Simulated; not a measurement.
# Rb3Au3In3, r2SCAN with spin-orbit coupling: a self-consistent calculation at fixed positions

Program: an electronic-structure code (development build), plane waves with its own PAW datasets. The cell is a known structure type with other elements put in, then strained and with its atoms displaced. It was generated, and needn't be a real material.

## Input

Lengths are in Å, energies in eV and positions fractional. Keys for the starting density, mixing and convergence are left out.

```yaml
crystal:
  lattice:
    - [4.038515, 7.147187, 0.257085]
    - [-4.177278, 7.227302, 0.039463]
    - [0.120317, 0.094658, 4.587044]
  atoms:
    - { symbol: Rb, position: [0.589521, 0.434282, 0.508263] }
    - { symbol: Rb, position: [0.434927, 0.977898, 0.548569] }
    - { symbol: Rb, position: [0.999598, 0.530804, 0.466634] }
    - { symbol: Au, position: [0.005392, 0.984331, 0.493839] }
    - { symbol: Au, position: [0.314314, 0.303033, 0.98371] }
    - { symbol: Au, position: [0.628996, 0.673341, 0.045207] }
    - { symbol: In, position: [0.231603, 0.750992, 0.99392] }
    - { symbol: In, position: [0.753829, 0.995566, 0.003341] }
    - { symbol: In, position: [0.979102, 0.249334, 0.027036] }
kpoints:
  mp_grid: { grid: [3, 3, 4], shift: [0.5, 0.0, 0.0] }
magnetization:
  noncollinear: true
  spin_orbit: true
scf:
  occupations: { method: cold, width: 0.0186 }
hamiltonian:
  pseudopotentials: { kind: paw_fr }
  xc: r2scan
basis:
  ecutwfc: 500
```

## Result

- Free energy: -66045.2185 eV per cell, -7338.3576 eV per atom (its zero depends on the PAW datasets)
- Energy extrapolated to zero smearing: -66045.2183 eV per cell
- Valence electrons: 123
- k-points at the start of the run: 19
- Spin: spinor wavefunctions, with every site's spin moment under 0.01 μB

Electrons near each atom are the smooth valence density's integral over a sphere (radii in Å: Rb 1.40, Au 1.40, In 1.40). The spheres may overlap, only waves up to 11 Å⁻¹ are summed, and the values aren't ionic charges.

| Atom | Electrons |
|---|---|
| Rb 1 | 7.52 |
| Rb 2 | 7.53 |
| Rb 3 | 7.52 |
| Au 4 | 17.77 |
| Au 5 | 17.80 |
| Au 6 | 17.84 |
| In 7 | 11.34 |
| In 8 | 11.31 |
| In 9 | 11.37 |

Long-wave Fourier components of the smooth valence density, as its integral over the cell times exp(-iG·r), in electrons:

| h k l | d, Å | Re | Im |
|---|---|---|---|
| 0 1 0 | 7.191 | 8.40 | 0.47 |
| 1 1 0 | 7.181 | 5.47 | -5.92 |
| 1 0 0 | 7.061 | 5.86 | -1.35 |
| 0 0 1 | 4.579 | 26.5 | -3.96 |
| 1 2 0 | 4.174 | 26.5 | 22.1 |
| 1 -1 0 | 4.103 | 25.0 | 11.4 |
| 2 1 0 | 4.098 | 29.6 | 3.96 |
| 1 0 1 | 3.964 | -9.53 | -5.01 |
| 1 1 1 | 3.937 | -19.6 | -0.82 |
| 0 1 -1 | 3.908 | -14.1 | -4.93 |
| 0 1 1 | 3.818 | -7.61 | 1.19 |
| 1 1 -1 | 3.789 | -9.41 | -0.46 |
| 1 0 -1 | 3.730 | -19.9 | 0.48 |
| 0 2 0 | 3.595 | -0.76 | 3.62 |

This state isn't known to be the ground state.
